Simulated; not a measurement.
# Cm4As4, r2SCAN +U: a self-consistent calculation at fixed positions

Program: an electronic-structure code (development build), plane waves with its own PAW datasets. The cell is strained, with displaced atoms. It was generated, and needn't be a real material.

## Input

Lengths are in Å, energies in eV and positions fractional. Keys for the starting density, mixing and convergence are left out.

```yaml
crystal:
  lattice:
    - [-2.849855, 2.924444, 5.763618]
    - [2.870339, -3.123395, 5.873336]
    - [2.79564, 2.959463, -0.044617]
  atoms:
    - { symbol: Cm, position: [0.239804, 0.23312, 0.983223], spin: 7.0 }
    - { symbol: Cm, position: [0.252251, 0.735829, 0.472509], spin: -7.0 }
    - { symbol: Cm, position: [0.753229, 0.221916, 0.505658], spin: 7.0 }
    - { symbol: Cm, position: [0.744602, 0.740833, 0.979372], spin: -7.0 }
    - { symbol: As, position: [0.997862, 0.006122, 0.009692] }
    - { symbol: As, position: [0.992406, 0.493121, 0.478539] }
    - { symbol: As, position: [0.506748, 0.001858, 0.510971] }
    - { symbol: As, position: [0.492238, 0.512559, 0.013587] }
kpoints:
  mp_grid: { grid: [3, 3, 5], shift: [0.5, 0.5, 0.5] }
magnetization:
  spin_polarized: true
scf:
  occupations: { method: fermi_dirac }
hamiltonian:
  pseudopotentials: { kind: paw }
  xc: r2scan
  hubbard: { projectors: atomic, sites: [{ species: Cm, l: f, u_eff: 5.22 }] }
basis:
  ecutwfc: 500
```

## Result

- Free energy: -84266.2140 eV per cell, -10533.2767 eV per atom (its zero depends on the PAW datasets)
- Energy extrapolated to zero smearing: -84266.2046 eV per cell
- Valence electrons: 132
- k-points at the start of the run: 23
- Spin: collinear
- Total spin moment of the cell: about 0.0 μB

Electrons near each atom are the smooth valence density's integral over a sphere (radii in Å: Cm 1.40, As 1.40). The spheres may overlap, only waves up to 11 Å⁻¹ are summed, and the values aren't ionic charges. The spin moments are the program's own, from other spheres that don't overlap.

| Atom | Electrons | Spin moment, μB |
|---|---|---|
| Cm 1 | 15.36 | 6.79 |
| Cm 2 | 15.36 | -6.71 |
| Cm 3 | 15.38 | 6.78 |
| Cm 4 | 15.34 | -6.83 |
| As 5 | 14.45 | -0.01 |
| As 6 | 14.36 | 0.00 |
| As 7 | 14.43 | -0.01 |
| As 8 | 14.40 | 0.01 |

Long-wave Fourier components of the smooth valence density, as its integral over the cell times exp(-iG·r), in electrons:

| h k l | d, Å | Re | Im |
|---|---|---|---|
| 0 1 0 | 6.845 | 2.11 | 0.04 |
| 1 0 0 | 6.681 | 0.57 | 0.78 |
| 1 1 0 | 5.816 | 0.12 | -1.68 |
| 1 -1 0 | 4.155 | 0.18 | 5.41 |
| 0 0 1 | 4.064 | 0.09 | -1.34 |
| 0 1 -1 | 3.587 | -2.52 | -1.75 |
| 1 2 0 | 3.549 | 0.41 | 2.93 |
| 1 0 1 | 3.524 | -2.18 | -3.53 |
| 2 1 0 | 3.480 | -1.92 | -3.26 |
| 0 2 0 | 3.422 | 2.03 | -11.1 |
| 1 0 -1 | 3.422 | 2.88 | 0.36 |
| 0 1 1 | 3.409 | 1.48 | 3.88 |
| 1 1 -1 | 3.364 | 1.47 | -0.59 |
| 2 0 0 | 3.341 | 1.28 | 0.13 |

This state isn't known to be the ground state. An open f shell has many self-consistent states, and a run often ends in a higher one.
